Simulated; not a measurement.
# Sr2MoMgO6, r2SCAN: a self-consistent calculation at fixed positions

Program: an electronic-structure code (development build), plane waves with its own PAW datasets. The cell is strained, with displaced atoms. It was generated, and needn't be a real material.

## Input

Lengths are in Å, energies in eV and positions fractional. Keys for the starting density, mixing and convergence are left out.

```yaml
crystal:
  lattice:
    - [0.015964, 5.447996, -0.022611]
    - [5.51815, 0.015598, -0.063262]
    - [2.810155, 2.747247, -3.865116]
  atoms:
    - { symbol: Sr, position: [0.244307, 0.753244, 0.503292] }
    - { symbol: Sr, position: [0.755579, 0.250277, 0.493129] }
    - { symbol: Mo, position: [0.999056, 0.994929, 0.006873] }
    - { symbol: Mg, position: [0.502588, 0.500952, 0.005714] }
    - { symbol: O, position: [0.251882, 0.236965, 0.507341] }
    - { symbol: O, position: [0.745622, 0.766698, 0.493965] }
    - { symbol: O, position: [0.206961, 0.266154, 0.011406] }
    - { symbol: O, position: [0.799919, 0.728486, 0.98803] }
    - { symbol: O, position: [0.268683, 0.780567, 0.990202] }
    - { symbol: O, position: [0.72146, 0.213055, 0.015789] }
kpoints:
  mp_grid: { grid: [4, 4, 5], shift: [0.5, 0.5, 0.5] }
magnetization:
  spin_polarized: false
scf:
  occupations: { method: fermi_dirac }
  lower_state_search: "off"
hamiltonian:
  pseudopotentials: { kind: paw }
  xc: r2scan
basis:
  ecutwfc: 500
```

## Result

- Free energy: -17428.5326 eV per cell, -1742.8533 eV per atom (its zero depends on the PAW datasets)
- Energy extrapolated to zero smearing: -17428.5326 eV per cell
- Valence electrons: 80
- k-points at the start of the run: 40
- Spin: not polarised

Electrons near each atom are the smooth valence density's integral over a sphere (radii in Å: Sr 1.40, Mo 1.40, Mg 1.40, O 0.95). The spheres may overlap, only waves up to 11 Å⁻¹ are summed, and the values aren't ionic charges.

| Atom | Electrons |
|---|---|
| Sr 1 | 8.10 |
| Sr 2 | 8.09 |
| Mo 3 | 14.01 |
| Mg 4 | 10.39 |
| O 5 | 5.82 |
| O 6 | 5.83 |
| O 7 | 5.81 |
| O 8 | 5.83 |
| O 9 | 5.83 |
| O 10 | 5.81 |

Long-wave Fourier components of the smooth valence density, as the integral over the cell of the density times exp(-iG·r), in electrons:

| h k l | d, Å | Re | Im |
|---|---|---|---|
| 0 1 1 | 4.522 | 0.12 | 0.21 |
| 1 0 1 | 4.453 | 4.05 | 0.05 |
| 0 1 0 | 4.426 | 3.92 | 0.34 |
| 1 0 0 | 4.419 | 3.56 | 0.07 |
| 1 1 1 | 3.887 | 15.0 | -0.24 |
| 1 -1 0 | 3.866 | 14.5 | -0.74 |
| 0 0 1 | 3.821 | 15.3 | -0.95 |
| 0 2 1 | 2.759 | 14.3 | -0.98 |
| 1 1 2 | 2.755 | 13.2 | -0.66 |
| 1 -1 -1 | 2.732 | 12.3 | -0.47 |
| 2 0 1 | 2.724 | 14.5 | -0.54 |
| 1 -1 1 | 2.704 | 12.8 | -0.96 |
| 1 1 0 | 2.696 | 12.7 | 0.49 |
| 1 2 2 | 2.364 | 2.65 | 0.66 |

This state isn't known to be the ground state.
